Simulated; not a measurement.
# RuNaO2, a composed functional: a self-consistent calculation at fixed positions

Program: an electronic-structure code (development build), plane waves with its own PAW datasets. The cell is strained, with displaced atoms. It was generated, and needn't be a real material.

## Input

Lengths are in Å, energies in eV and positions fractional. Keys for the starting density, mixing and convergence are left out.

```yaml
crystal:
  lattice:
    - [1.454422, 2.672952, 0.008944]
    - [-1.509132, 2.704538, -0.06476]
    - [0.15248, -1.851188, 5.516484]
  atoms:
    - { symbol: Ru, position: [0.496946, 0.470182, 0.489204], spin: 2.0 }
    - { symbol: Na, position: [0.963239, 0.094349, 0.983107] }
    - { symbol: O, position: [0.248547, 0.262385, 0.704162] }
    - { symbol: O, position: [0.765022, 0.737961, 0.300592] }
kpoints:
  mp_grid: { grid: [7, 7, 4], shift: [0, 0, 0] }
magnetization:
  spin_polarized: true
scf:
  occupations: { method: fermi_dirac }
hamiltonian:
  pseudopotentials: { kind: paw }
  xc:
    exchange: pbe
    correlation: pbe
    exx: { coeff: 0.309, omega: 0.115 }
basis:
  ecutwfc: 420
```

## Result

- Free energy: -8501.4828 eV per cell, -2125.3707 eV per atom (its zero depends on the PAW datasets)
- Energy extrapolated to zero smearing: -8501.4828 eV per cell
- Valence electrons: 37
- k-points at the start of the run: 99
- Spin: collinear
- Total spin moment of the cell: about 1.0 μB

Electrons near each atom are the smooth valence density's integral over a sphere (radii in Å: Ru 1.40, Na 1.40, O 0.95). The spheres may overlap, only waves up to 11 Å⁻¹ are summed, and the values aren't ionic charges. The spin moments are the program's own, from other spheres that don't overlap.

| Atom | Electrons | Spin moment, μB |
|---|---|---|
| Ru 1 | 15.45 | 0.66 |
| Na 2 | 8.53 | 0.00 |
| O 3 | 5.75 | 0.04 |
| O 4 | 5.79 | 0.04 |

Long-wave Fourier components of the smooth valence density, as the integral over the cell of the density times exp(-iG·r), in electrons:

| h k l | d, Å | Re | Im |
|---|---|---|---|
| 0 0 1 | 5.492 | -8.81 | 0.02 |
| 0 0 2 | 2.746 | 7.96 | 2.78 |
| 1 1 -1 | 2.661 | -0.05 | -4.10 |
| 0 1 0 | 2.562 | -3.45 | -5.00 |
| 1 0 0 | 2.554 | -1.63 | 1.25 |
| 1 1 0 | 2.540 | 5.77 | -0.18 |
| 0 1 -1 | 2.532 | 5.33 | -3.14 |
| 1 0 -1 | 2.432 | 6.28 | 0.59 |
| 1 1 -2 | 2.272 | 17.7 | -2.76 |
| 1 0 1 | 2.214 | 18.6 | 2.11 |
| 0 1 1 | 2.157 | 17.8 | -1.09 |
| 0 1 -2 | 2.104 | 1.50 | -4.22 |
| 1 1 1 | 2.062 | 0.95 | -3.18 |
| 1 0 -2 | 1.996 | 2.61 | 0.74 |

This state isn't known to be the ground state.
